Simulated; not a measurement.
# Li, r2SCAN: a self-consistent calculation at fixed positions

Program: an electronic-structure code (development build), plane waves with its own PAW datasets. The system is an isolated atom, molecule or cluster in a periodic box.

## Input

Lengths are in Å, energies in eV and positions fractional. Keys for the starting density, mixing and convergence are left out.

```yaml
crystal:
  lattice:
    - [11.464118, 0.0, 0.0]
    - [0.0, 9.837103, 0.0]
    - [0.0, 0.0, 11.632261]
  atoms:
    - { symbol: Li, position: [0.124985, 0.827258, 0.416347] }
kpoints:
  mp_grid: { grid: [1, 1, 1], shift: [0.0, 0.0, 0.0] }
magnetization:
  spin_polarized: false
scf:
  occupations: { method: cold, width: 0.0933 }
  lower_state_search: "off"
hamiltonian:
  pseudopotentials: { kind: paw }
  xc: r2scan
basis:
  ecutwfc: 500
```

## Result

- Free energy: -203.2150 eV per cell, -203.2150 eV per atom (its zero depends on the PAW datasets)
- Energy extrapolated to zero smearing: -203.2048 eV per cell
- Valence electrons: 3
- k-points at the start of the run: 1
- Spin: not polarised

Electrons near each atom are the smooth valence density's integral over a sphere (radii in Å: Li 1.40). The spheres may overlap, only waves up to 11 Å⁻¹ are summed, and the values aren't ionic charges.

| Atom | Electrons |
|---|---|
| Li 1 | 2.18 |

Long-wave Fourier components of the smooth valence density, as its integral over the cell times exp(-iG·r), in electrons:

| h k l | d, Å | Re | Im |
|---|---|---|---|
| 0 0 1 | 11.632 | -2.38 | -1.38 |
| 1 0 0 | 11.464 | 1.94 | -1.94 |
| 0 1 0 | 9.837 | 1.24 | 2.35 |
| 1 0 1 | 8.165 | -2.47 | 0.66 |
| 1 0 -1 | 8.165 | -0.66 | 2.47 |
| 0 1 1 | 7.511 | 0.10 | -2.49 |
| 0 1 -1 | 7.511 | -2.11 | -1.32 |
| 1 1 0 | 7.465 | 2.37 | 0.73 |
| 1 -1 0 | 7.465 | -0.73 | -2.38 |
| 1 1 1 | 6.283 | -1.60 | -1.73 |
| 1 1 -1 | 6.283 | -2.29 | 0.53 |
| 1 -1 1 | 6.283 | -0.53 | 2.29 |
| 1 -1 -1 | 6.283 | 1.73 | 1.60 |
| 0 0 2 | 5.816 | 1.14 | 2.00 |

This state isn't known to be the ground state.
